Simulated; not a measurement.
# TiO3La, r2SCAN: a self-consistent calculation at fixed positions

Program: an electronic-structure code (development build), plane waves with its own PAW datasets. The cell is a known structure type with other elements put in, at an estimated volume. It was generated, and needn't be a real material.

## Input

Lengths are in Å, energies in eV and positions fractional. Keys for the starting density, mixing and convergence are left out.

```yaml
crystal:
  lattice:
    - [4.16055899, 0.0, 0.0]
    - [0.0, 4.16055899, 0.0]
    - [0.0, 0.0, 4.16055899]
  atoms:
    - { symbol: Ti, position: [0.0, 0.0, 0.0], spin: 1.0 }
    - { symbol: O, position: [0.5, 0.0, 0.0] }
    - { symbol: O, position: [0.0, 0.5, 0.0] }
    - { symbol: O, position: [0.0, 0.0, 0.5] }
    - { symbol: La, position: [0.5, 0.5, 0.5] }
kpoints:
  mp_grid: { grid: [4, 4, 4], shift: [0.0, 0.0, 0.0] }
magnetization:
  spin_polarized: true
scf:
  occupations: { method: fermi_dirac, width: 0.0109 }
hamiltonian:
  pseudopotentials: { kind: paw }
  xc: r2scan
basis:
  ecutwfc: 500
```

## Result

- Free energy: -10483.4411 eV per cell, -2096.6882 eV per atom (its zero depends on the PAW datasets)
- Energy extrapolated to zero smearing: -10483.4406 eV per cell
- Valence electrons: 41
- k-points at the start of the run: 36 (the crystal's symmetry wasn't imposed)
- Spin: collinear
- Total spin moment of the cell: about 1.0 μB

Electrons near each atom are the smooth valence density's integral over a sphere (radii in Å: Ti 1.40, O 0.95, La 1.40). The spheres may overlap, only waves up to 11 Å⁻¹ are summed, and the values aren't ionic charges. The spin moments are the program's own, from other spheres that don't overlap.

| Atom | Electrons | Spin moment, μB |
|---|---|---|
| Ti 1 | 11.26 | 0.60 |
| O 2 | 5.67 | -0.01 |
| O 3 | 5.67 | -0.01 |
| O 4 | 5.67 | -0.01 |
| La 5 | 7.97 | 0.13 |

Long-wave Fourier components of the smooth valence density, as its integral over the cell times exp(-iG·r), in electrons:

| h k l | d, Å | Re | Im |
|---|---|---|---|
| 0 0 1 | 4.161 | 8.10 | 0.00 |
| 0 1 0 | 4.161 | 8.10 | 0.00 |
| 1 0 0 | 4.161 | 8.10 | 0.00 |
| 0 1 1 | 2.942 | 6.43 | 0.00 |
| 0 1 -1 | 2.942 | 6.45 | 0.00 |
| 1 0 1 | 2.942 | 6.43 | 0.00 |
| 1 0 -1 | 2.942 | 6.45 | 0.00 |
| 1 1 0 | 2.942 | 6.45 | 0.00 |
| 1 -1 0 | 2.942 | 6.43 | 0.00 |
| 1 1 1 | 2.402 | -8.00 | 0.00 |
| 1 1 -1 | 2.402 | -7.98 | 0.00 |
| 1 -1 1 | 2.402 | -8.00 | 0.00 |
| 1 -1 -1 | 2.402 | -8.00 | 0.00 |
| 0 0 2 | 2.080 | 16.2 | 0.00 |

This state isn't known to be the ground state.
